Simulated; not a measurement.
# S4Rb4Mn2, PBE +U: a self-consistent calculation at fixed positions

Program: an electronic-structure code (development build), plane waves with its own PAW datasets. The cell is a slab in vacuum. It was generated, and needn't be a real material.

## Input

Lengths are in Å, energies in eV and positions fractional. Keys for the starting density, mixing and convergence are left out.

```yaml
crystal:
  lattice:
    - [7.968746, 0.0, 0.0]
    - [-2.416733, 5.67261, 0.0]
    - [0.0, 0.0, 21.96968496]
  atoms:
    - { symbol: S, position: [0.206181, 0.095152, 0.61310324], spin: 0.0 }
    - { symbol: S, position: [0.35341, 0.222425, 0.4626383], spin: 0.0 }
    - { symbol: S, position: [0.528293, 0.754607, 0.56122506], spin: 0.0 }
    - { symbol: S, position: [0.037284, 0.472123, 0.5174082], spin: 0.0 }
    - { symbol: Rb, position: [0.655236, 0.32796, 0.59493497], spin: 0.0 }
    - { symbol: Rb, position: [0.885082, 0.959626, 0.48316655], spin: 0.0 }
    - { symbol: Rb, position: [0.776393, 0.388407, 0.38689676], spin: 0.0 }
    - { symbol: Rb, position: [0.371942, 0.65485, 0.40022152], spin: 0.0 }
    - { symbol: Mn, position: [0.266709, 0.381989, 0.54223963], spin: 4.5 }
    - { symbol: Mn, position: [0.303455, 0.894299, 0.53794584], spin: -4.5 }
kpoints:
  mp_grid: { grid: [3, 3, 1], shift: [0.0, 0.0, 0.0] }
magnetization:
  spin_polarized: true
  magnetic_field: -28.12
scf:
  occupations: { method: fermi_dirac }
hamiltonian:
  pseudopotentials: { kind: paw }
  xc: pbe
  hubbard:
    projectors: all-electron-ortho-atomic
    sites: [{ species: Mn, l: d, u: 5.03, j: 0.81 }]
efield:
  axis: 3
  dipole_correction: true
basis:
  ecutwfc: 420
```

## Result

- Free energy: -24478.9992 eV per cell, -2447.8999 eV per atom (its zero depends on the PAW datasets)
- Energy extrapolated to zero smearing: -24478.9215 eV per cell
- Valence electrons: 90
- k-points at the start of the run: 5
- Spin: collinear
- Total spin moment of the cell: about -0.7 μB

Electrons near each atom are the smooth valence density's integral over a sphere (radii in Å: S 1.32, Rb 1.40, Mn 1.40). The spheres may overlap, only waves up to 11 Å⁻¹ are summed, and the values aren't ionic charges. The spin moments are the program's own, from other spheres that don't overlap.

| Atom | Electrons | Spin moment, μB |
|---|---|---|
| S 1 | 5.35 | -0.10 |
| S 2 | 5.41 | -0.03 |
| S 3 | 5.38 | -0.02 |
| S 4 | 5.43 | -0.03 |
| Rb 5 | 7.47 | 0.00 |
| Rb 6 | 7.49 | 0.00 |
| Rb 7 | 7.44 | 0.00 |
| Rb 8 | 7.47 | 0.00 |
| Mn 9 | 14.59 | 3.77 |
| Mn 10 | 14.10 | -4.15 |

Long-wave Fourier components of the smooth valence density, as its integral over the cell times exp(-iG·r), in electrons:

| h k l | d, Å | Re | Im |
|---|---|---|---|
| 0 0 1 | 21.970 | -80.3 | 6.05 |
| 0 0 2 | 10.985 | 56.2 | -12.3 |
| 1 0 0 | 7.331 | -10.4 | -23.5 |
| 0 0 3 | 7.323 | -28.1 | 18.1 |
| 1 0 1 | 6.954 | 16.2 | 21.2 |
| 1 0 -1 | 6.954 | 1.21 | 24.8 |
| 1 0 2 | 6.098 | -16.8 | -17.7 |
| 1 0 -2 | 6.098 | 8.56 | -25.0 |
| 1 -1 0 | 5.695 | -1.40 | 1.01 |
| 0 1 0 | 5.673 | -4.70 | -7.48 |
| 1 -1 1 | 5.513 | 3.74 | 0.95 |
| 1 -1 -1 | 5.513 | -2.73 | -5.35 |
| 0 1 1 | 5.492 | 6.39 | 10.8 |
| 0 1 -1 | 5.492 | -0.08 | 0.89 |

This state isn't known to be the ground state.
